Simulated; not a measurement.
# Bi2Fe2O6, r2SCAN: a self-consistent calculation at fixed positions

Program: an electronic-structure code (development build), plane waves with its own PAW datasets. The cell matches entry 4336776 of the Crystallography Open Database, at 1.046 times its volume per atom.

## Input

Lengths are in Å, energies in eV and positions fractional. Keys for the starting density, mixing and convergence are left out.

```yaml
crystal:
  lattice:
    - [2.82781649, 1.63263778, 4.68114794]
    - [-2.82781649, 1.63263778, 4.68114794]
    - [0.0, -3.2652857, 4.68114794]
  atoms:
    - { symbol: Bi, position: [0.0, 0.0, 0.0] }
    - { symbol: Bi, position: [0.5, 0.5, 0.5] }
    - { symbol: Fe, position: [0.2205, 0.2205, 0.2205] }
    - { symbol: Fe, position: [0.7205, 0.7205, 0.7205] }
    - { symbol: O, position: [0.3974, 0.5244, 0.933] }
    - { symbol: O, position: [0.933, 0.3974, 0.5244] }
    - { symbol: O, position: [0.5244, 0.933, 0.3974] }
    - { symbol: O, position: [0.433, 0.0244, 0.8974] }
    - { symbol: O, position: [0.0244, 0.8974, 0.433] }
    - { symbol: O, position: [0.8974, 0.433, 0.0244] }
kpoints:
  mp_grid: { grid: [4, 4, 4], shift: [0.5, 0.5, 0.5] }
magnetization:
  spin_polarized: false
scf:
  occupations: { method: fermi_dirac }
  lower_state_search: "off"
hamiltonian:
  pseudopotentials: { kind: paw }
  xc: r2scan
basis:
  ecutwfc: 500
```

## Result

- Free energy: -37200.4430 eV per cell, -3720.0443 eV per atom (its zero depends on the PAW datasets)
- Energy extrapolated to zero smearing: -37200.2891 eV per cell
- Valence electrons: 98
- k-points at the start of the run: 10
- Spin: not polarised

Electrons near each atom are the smooth valence density's integral over a sphere (radii in Å: Bi 1.40, Fe 1.40, O 0.95). The spheres may overlap, only waves up to 11 Å⁻¹ are summed, and the values aren't ionic charges.

| Atom | Electrons |
|---|---|
| Bi 1 | 12.56 |
| Bi 2 | 12.56 |
| Fe 3 | 15.87 |
| Fe 4 | 15.87 |
| O 5 | 5.64 |
| O 6 | 5.64 |
| O 7 | 5.64 |
| O 8 | 5.64 |
| O 9 | 5.64 |
| O 10 | 5.64 |

Long-wave Fourier components of the smooth valence density, as its integral over the cell times exp(-iG·r), in electrons:

| h k l | d, Å | Re | Im |
|---|---|---|---|
| 0 1 1 | 4.017 | -9.93 | -16.2 |
| 1 0 1 | 4.017 | -9.93 | -16.2 |
| 1 1 0 | 4.017 | -9.93 | -16.2 |
| 1 1 2 | 2.853 | 26.7 | 8.71 |
| 1 2 1 | 2.853 | 26.7 | 8.71 |
| 2 1 1 | 2.853 | 26.7 | 8.71 |
| 0 1 -1 | 2.828 | 26.9 | 0.00 |
| 1 0 -1 | 2.828 | 26.9 | 0.00 |
| 1 -1 0 | 2.828 | 26.9 | 0.00 |
| 0 2 1 | 2.421 | 8.91 | -6.82 |
| 2 0 1 | 2.421 | -8.91 | 6.82 |
| 0 1 2 | 2.421 | -8.91 | 6.82 |
| 1 0 2 | 2.421 | 8.91 | -6.82 |
| 1 2 0 | 2.421 | -8.91 | 6.82 |

This state isn't known to be the ground state.
